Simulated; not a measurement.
# Bi2TiInO4, a composed functional: a self-consistent calculation at fixed positions

Program: an electronic-structure code (development build), plane waves with its own PAW datasets. The cell is a known structure type with other elements put in, at an estimated volume. It was generated, and needn't be a real material.

## Input

Lengths are in Å, energies in eV and positions fractional. Keys for the starting density, mixing and convergence are left out.

```yaml
crystal:
  lattice:
    - [3.631596, 0.0, 0.0]
    - [0.0, 3.631596, 0.0]
    - [0.0, 0.0, 8.899866]
  atoms:
    - { symbol: Bi, position: [0.5, 0.5, 0.7414] }
    - { symbol: Bi, position: [0.5, 0.5, 0.2586] }
    - { symbol: Ti, position: [0.0, 0.0, 0.0] }
    - { symbol: In, position: [0.0, 0.0, 0.5] }
    - { symbol: O, position: [0.5, 0.0, 0.858] }
    - { symbol: O, position: [0.0, 0.5, 0.858] }
    - { symbol: O, position: [0.5, 0.0, 0.142] }
    - { symbol: O, position: [0.0, 0.5, 0.142] }
kpoints:
  mp_grid: { grid: [5, 5, 2], shift: [0.0, 0.0, 0.0] }
magnetization:
  spin_polarized: false
scf:
  occupations: { method: fermi_dirac }
  lower_state_search: "off"
hamiltonian:
  pseudopotentials: { kind: paw }
  xc: { exchange: { b88: 0.59, rpbe: 0.41 }, correlation: pbe }
basis:
  ecutwfc: 420
```

## Result

- Free energy: -35249.4222 eV per cell, -4406.1778 eV per atom (its zero depends on the PAW datasets)
- Energy extrapolated to zero smearing: -35249.3182 eV per cell
- Valence electrons: 79
- k-points at the start of the run: 12
- Spin: not polarised

Electrons near each atom are the smooth valence density's integral over a sphere (radii in Å: Bi 1.40, Ti 1.40, In 1.40, O 0.95). The spheres may overlap, only waves up to 11 Å⁻¹ are summed, and the values aren't ionic charges.

| Atom | Electrons |
|---|---|
| Bi 1 | 13.16 |
| Bi 2 | 13.16 |
| Ti 3 | 10.94 |
| In 4 | 11.47 |
| O 5 | 5.80 |
| O 6 | 5.80 |
| O 7 | 5.80 |
| O 8 | 5.80 |

Long-wave Fourier components of the smooth valence density, as its integral over the cell times exp(-iG·r), in electrons:

| h k l | d, Å | Re | Im |
|---|---|---|---|
| 0 0 1 | 8.900 | 12.1 | 0.00 |
| 0 0 2 | 4.450 | -6.78 | 0.00 |
| 0 1 0 | 3.632 | -1.69 | 0.00 |
| 1 0 0 | 3.632 | -1.69 | 0.00 |
| 0 1 1 | 3.362 | 0.62 | 0.00 |
| 0 1 -1 | 3.362 | 0.62 | 0.00 |
| 1 0 1 | 3.362 | 0.62 | 0.00 |
| 1 0 -1 | 3.362 | 0.62 | 0.00 |
| 0 0 3 | 2.967 | -13.5 | 0.00 |
| 0 1 2 | 2.814 | 28.6 | 0.00 |
| 0 1 -2 | 2.814 | 28.6 | 0.00 |
| 1 0 2 | 2.814 | 28.6 | 0.00 |
| 1 0 -2 | 2.814 | 28.6 | 0.00 |
| 1 1 0 | 2.568 | 9.79 | 0.00 |

This state isn't known to be the ground state.
